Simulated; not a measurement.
# PbSMn2Sn2Ir2, r2SCAN +U: a self-consistent calculation at fixed positions

Program: an electronic-structure code (development build), plane waves with its own PAW datasets. The cell is a stack of two films. It was generated, and needn't be a real material.

## Input

Lengths are in Å, energies in eV and positions fractional. Keys for the starting density, mixing and convergence are left out.

```yaml
crystal:
  lattice:
    - [4.243422, -0.027631, -0.014294]
    - [0.039076, -6.013003, 0.04229]
    - [-0.024053, -0.050321, 7.008351]
  atoms:
    - { symbol: Pb, position: [0.150333, 0.143137, 0.12435], spin: 0.0 }
    - { symbol: S, position: [0.153564, 0.692032, 0.165391], spin: 0.0 }
    - { symbol: Mn, position: [0.342047, 0.283835, 0.414326], spin: 4.5 }
    - { symbol: Mn, position: [0.783563, 0.740989, 0.775583], spin: 4.5 }
    - { symbol: Sn, position: [0.800292, 0.506057, 0.438997], spin: 0.0 }
    - { symbol: Sn, position: [0.360047, 0.066569, 0.742035], spin: 0.0 }
    - { symbol: Ir, position: [0.398253, 0.744887, 0.518828], spin: 1.0 }
    - { symbol: Ir, position: [0.767594, 0.293256, 0.798254], spin: 1.0 }
kpoints:
  mp_grid: { grid: [4, 3, 3], shift: [0.5, 0.0, 0.0] }
magnetization:
  spin_polarized: true
scf:
  occupations: { method: fermi_dirac, width: 0.0127 }
  lower_state_search: "off"
hamiltonian:
  pseudopotentials: { kind: paw }
  xc: r2scan
  hubbard:
    projectors: all-electron-ortho-atomic
    sites: [{ species: Mn, l: d, u_eff: 4.83 }]
basis:
  ecutwfc: 500
```

## Result

- Free energy: -56600.8583 eV per cell, -7075.1073 eV per atom (its zero depends on the PAW datasets)
- Energy extrapolated to zero smearing: -56600.8568 eV per cell
- Valence electrons: 112
- k-points at the start of the run: 18
- Spin: collinear
- Total spin moment of the cell: about 9.1 μB

Electrons near each atom are the smooth valence density's integral over a sphere (radii in Å: Pb 1.40, S 1.32, Mn 1.40, Sn 1.40, Ir 1.40). The spheres may overlap, only waves up to 11 Å⁻¹ are summed, and the values aren't ionic charges. The spin moments are the program's own, from other spheres that don't overlap.

| Atom | Electrons | Spin moment, μB |
|---|---|---|
| Pb 1 | 12.15 | 0.00 |
| S 2 | 5.22 | -0.03 |
| Mn 3 | 14.40 | 4.13 |
| Mn 4 | 14.04 | 4.33 |
| Sn 5 | 12.77 | -0.04 |
| Sn 6 | 12.87 | -0.02 |
| Ir 7 | 16.27 | 0.05 |
| Ir 8 | 16.13 | 0.01 |

Long-wave Fourier components of the smooth valence density, as its integral over the cell times exp(-iG·r), in electrons:

| h k l | d, Å | Re | Im |
|---|---|---|---|
| 0 0 1 | 7.008 | -21.2 | 17.7 |
| 0 1 0 | 6.012 | -3.60 | -8.13 |
| 0 1 1 | 4.596 | 9.23 | -0.95 |
| 0 1 -1 | 4.531 | 20.1 | -16.3 |
| 1 0 0 | 4.243 | -8.54 | -2.53 |
| 1 0 -1 | 3.641 | 40.8 | 12.7 |
| 1 0 1 | 3.619 | -5.28 | -1.01 |
| 0 0 2 | 3.504 | -7.67 | 10.9 |
| 1 1 0 | 3.488 | -12.9 | -21.9 |
| 1 -1 0 | 3.446 | 3.93 | -17.9 |
| 1 1 1 | 3.126 | 7.98 | 1.57 |
| 1 1 -1 | 3.119 | -0.75 | 6.87 |
| 1 -1 -1 | 3.109 | -3.24 | 11.2 |
| 1 -1 1 | 3.075 | 7.70 | -8.97 |

This state isn't known to be the ground state.
